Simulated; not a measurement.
# RhB2, r2SCAN: a self-consistent calculation at fixed positions

Program: an electronic-structure code (development build), plane waves with its own PAW datasets. The cell is a known structure type with other elements put in, at an estimated volume. It was generated, and needn't be a real material.

## Input

Lengths are in Å, energies in eV and positions fractional. Keys for the starting density, mixing and convergence are left out.

```yaml
crystal:
  lattice:
    - [3.007362, 0.0, 0.0]
    - [-1.503681, 2.604454, 0.0]
    - [0.0, 0.0, 3.434339]
  atoms:
    - { symbol: Rh, position: [0.0, 0.0, 0.0] }
    - { symbol: B, position: [0.3333, 0.6667, 0.5] }
    - { symbol: B, position: [0.6666, 0.3333, 0.5] }
kpoints:
  mp_grid: { grid: [7, 7, 5], shift: [0.0, 0.0, 0.0] }
magnetization:
  spin_polarized: false
scf:
  occupations: { method: cold, width: 0.0206 }
  lower_state_search: "off"
hamiltonian:
  pseudopotentials: { kind: paw }
  xc: r2scan
basis:
  ecutwfc: 500
```

## Result

- Free energy: -6727.8698 eV per cell, -2242.6233 eV per atom (its zero depends on the PAW datasets)
- Energy extrapolated to zero smearing: -6727.8696 eV per cell
- Valence electrons: 23
- k-points at the start of the run: 48
- Spin: not polarised

Electrons near each atom are the smooth valence density's integral over a sphere (radii in Å: Rh 1.40, B 1.15). The spheres may overlap, only waves up to 11 Å⁻¹ are summed, and the values aren't ionic charges.

| Atom | Electrons |
|---|---|
| Rh 1 | 16.41 |
| B 2 | 3.30 |
| B 3 | 3.30 |

Long-wave Fourier components of the smooth valence density, as its integral over the cell times exp(-iG·r), in electrons:

| h k l | d, Å | Re | Im |
|---|---|---|---|
| 0 0 1 | 3.434 | 8.52 | 0.00 |
| 0 1 0 | 2.604 | 8.31 | 0.00 |
| 1 0 0 | 2.604 | 8.31 | 0.00 |
| 1 -1 0 | 2.604 | 8.31 | 0.00 |
| 0 1 1 | 2.075 | 7.65 | 0.00 |
| 0 1 -1 | 2.075 | 7.65 | 0.00 |
| 1 0 1 | 2.075 | 7.65 | 0.00 |
| 1 0 -1 | 2.075 | 7.65 | 0.00 |
| 1 -1 1 | 2.075 | 7.65 | 0.00 |
| 1 -1 -1 | 2.075 | 7.65 | 0.00 |
| 0 0 2 | 1.717 | 5.80 | 0.00 |
| 1 1 0 | 1.504 | 3.81 | 0.00 |
| 1 -2 0 | 1.504 | 3.81 | 0.00 |
| 2 -1 0 | 1.504 | 3.81 | 0.00 |

This state isn't known to be the ground state.
